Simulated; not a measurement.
# Sr2Cd4, PBE: a self-consistent calculation at fixed positions

Program: an electronic-structure code (development build), plane waves with its own PAW datasets. The cell matches entry 1524728 of the Crystallography Open Database, at 0.982 times its volume per atom.

## Input

Lengths are in Å, energies in eV and positions fractional. Keys for the starting density, mixing and convergence are left out.

```yaml
crystal:
  lattice:
    - [-2.507368, 3.979191, 4.199319]
    - [5.014735, 0.0, 0.0]
    - [2.507368, 3.979191, -4.199319]
  atoms:
    - { symbol: Sr, position: [0.3, 0.05, 0.2] }
    - { symbol: Sr, position: [0.7, 0.95, 0.8] }
    - { symbol: Cd, position: [0.89, 0.335, 0.22] }
    - { symbol: Cd, position: [0.28, 0.335, 0.61] }
    - { symbol: Cd, position: [0.11, 0.665, 0.78] }
    - { symbol: Cd, position: [0.72, 0.665, 0.39] }
kpoints:
  mp_grid: { grid: [3, 4, 3], shift: [0.0, 0.0, 0.0] }
magnetization:
  spin_polarized: false
scf:
  occupations: { method: fermi_dirac }
  lower_state_search: "off"
hamiltonian:
  pseudopotentials: { kind: paw }
  xc: pbe
basis:
  ecutwfc: 420
```

## Result

- Free energy: -40108.3933 eV per cell, -6684.7322 eV per atom (its zero depends on the PAW datasets)
- Energy extrapolated to zero smearing: -40108.3252 eV per cell
- Valence electrons: 100
- k-points at the start of the run: 14
- Spin: not polarised

Electrons near each atom are the smooth valence density's integral over a sphere (radii in Å: Sr 1.40, Cd 1.40). The spheres may overlap, only waves up to 11 Å⁻¹ are summed, and the values aren't ionic charges.

| Atom | Electrons |
|---|---|
| Sr 1 | 8.02 |
| Sr 2 | 8.02 |
| Cd 3 | 18.79 |
| Cd 4 | 18.79 |
| Cd 5 | 18.79 |
| Cd 6 | 18.79 |

Long-wave Fourier components of the smooth valence density, as its integral over the cell times exp(-iG·r), in electrons:

| h k l | d, Å | Re | Im |
|---|---|---|---|
| 0 0 1 | 5.777 | -16.0 | 0.00 |
| 1 0 0 | 5.777 | 16.0 | 0.00 |
| 0 1 0 | 4.306 | -20.9 | 0.00 |
| 1 -1 -1 | 4.306 | -20.9 | 0.00 |
| 1 0 -1 | 4.199 | -20.8 | 0.00 |
| 1 0 1 | 3.979 | 36.4 | 0.00 |
| 0 1 -1 | 2.985 | 21.2 | 0.00 |
| 1 1 0 | 2.985 | -21.2 | 0.00 |
| 1 -1 -2 | 2.985 | 21.2 | 0.00 |
| 2 -1 -1 | 2.985 | -21.2 | 0.00 |
| 0 1 2 | 2.922 | -29.2 | 0.00 |
| 1 1 1 | 2.922 | -29.2 | 0.00 |
| 1 -1 1 | 2.922 | -29.2 | 0.00 |
| 2 -1 0 | 2.922 | -29.2 | 0.00 |

This state isn't known to be the ground state.
